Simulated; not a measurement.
# MnAuSb, a composed functional: a self-consistent calculation at fixed positions

Program: an electronic-structure code (development build), plane waves with its own PAW datasets. The cell matches entry 1510238 of the Crystallography Open Database, at 0.994 times its volume per atom.

## Input

Lengths are in Å, energies in eV and positions fractional. Keys for the starting density, mixing and convergence are left out.

```yaml
crystal:
  lattice:
    - [0.0, 3.180935, 3.180935]
    - [3.180935, 0.0, 3.180935]
    - [3.180935, 3.180935, 0.0]
  atoms:
    - { symbol: Mn, position: [0.5, 0.5, 0.5], spin: 4.5 }
    - { symbol: Au, position: [0.25, 0.25, 0.25] }
    - { symbol: Sb, position: [0.0, 0.0, 0.0] }
kpoints:
  mp_grid: { grid: [3, 3, 3], shift: [0, 0, 0] }
magnetization:
  spin_polarized: true
scf:
  occupations: { method: fermi_dirac }
hamiltonian:
  pseudopotentials: { kind: paw }
  xc:
    exchange: pbe
    correlation: pbe
    exx: { coeff: 0.465, omega: 0.31 }
basis:
  ecutwfc: 420
```

## Result

The hybrid ran on the mesh above. Its free energy and density were then corrected to a 5×5×5 mesh, by adding the change that a PBE run showed between the two meshes.

- Free energy: -23546.3632 eV per cell, -7848.7877 eV per atom (its zero depends on the PAW datasets)
- Valence electrons: 49
- k-points at the start of the run: 4
- Spin: collinear
- Total spin moment of the cell: about 5.6 μB

Electrons near each atom are the smooth valence density's integral over a sphere (radii in Å: Mn 1.40, Au 1.40, Sb 1.40). The spheres may overlap, only waves up to 11 Å⁻¹ are summed, and the values aren't ionic charges. The spin moments are the program's own, from other spheres that don't overlap.

| Atom | Electrons | Spin moment, μB |
|---|---|---|
| Mn 1 | 13.85 | 4.62 |
| Au 2 | 18.12 | 0.08 |
| Sb 3 | 13.24 | 0.06 |

Long-wave Fourier components of the smooth valence density, as its integral over the cell times exp(-iG·r), in electrons:

| h k l | d, Å | Re | Im |
|---|---|---|---|
| 0 1 0 | 3.673 | -1.09 | -13.7 |
| 1 0 0 | 3.673 | -1.09 | -13.7 |
| 0 0 1 | 3.673 | -1.09 | -13.7 |
| 1 1 1 | 3.673 | -1.09 | 13.7 |
| 0 1 1 | 3.181 | 7.64 | 0.00 |
| 1 0 1 | 3.181 | 7.64 | 0.00 |
| 1 1 0 | 3.181 | 7.64 | 0.00 |
| 1 -1 0 | 2.249 | 23.5 | 0.00 |
| 0 1 -1 | 2.249 | 23.5 | 0.00 |
| 1 0 -1 | 2.249 | 23.5 | 0.00 |
| 1 1 2 | 2.249 | 23.5 | 0.00 |
| 1 2 1 | 2.249 | 23.5 | 0.00 |
| 2 1 1 | 2.249 | 23.5 | 0.00 |
| 0 2 1 | 1.918 | -1.75 | 6.44 |

This state isn't known to be the ground state.
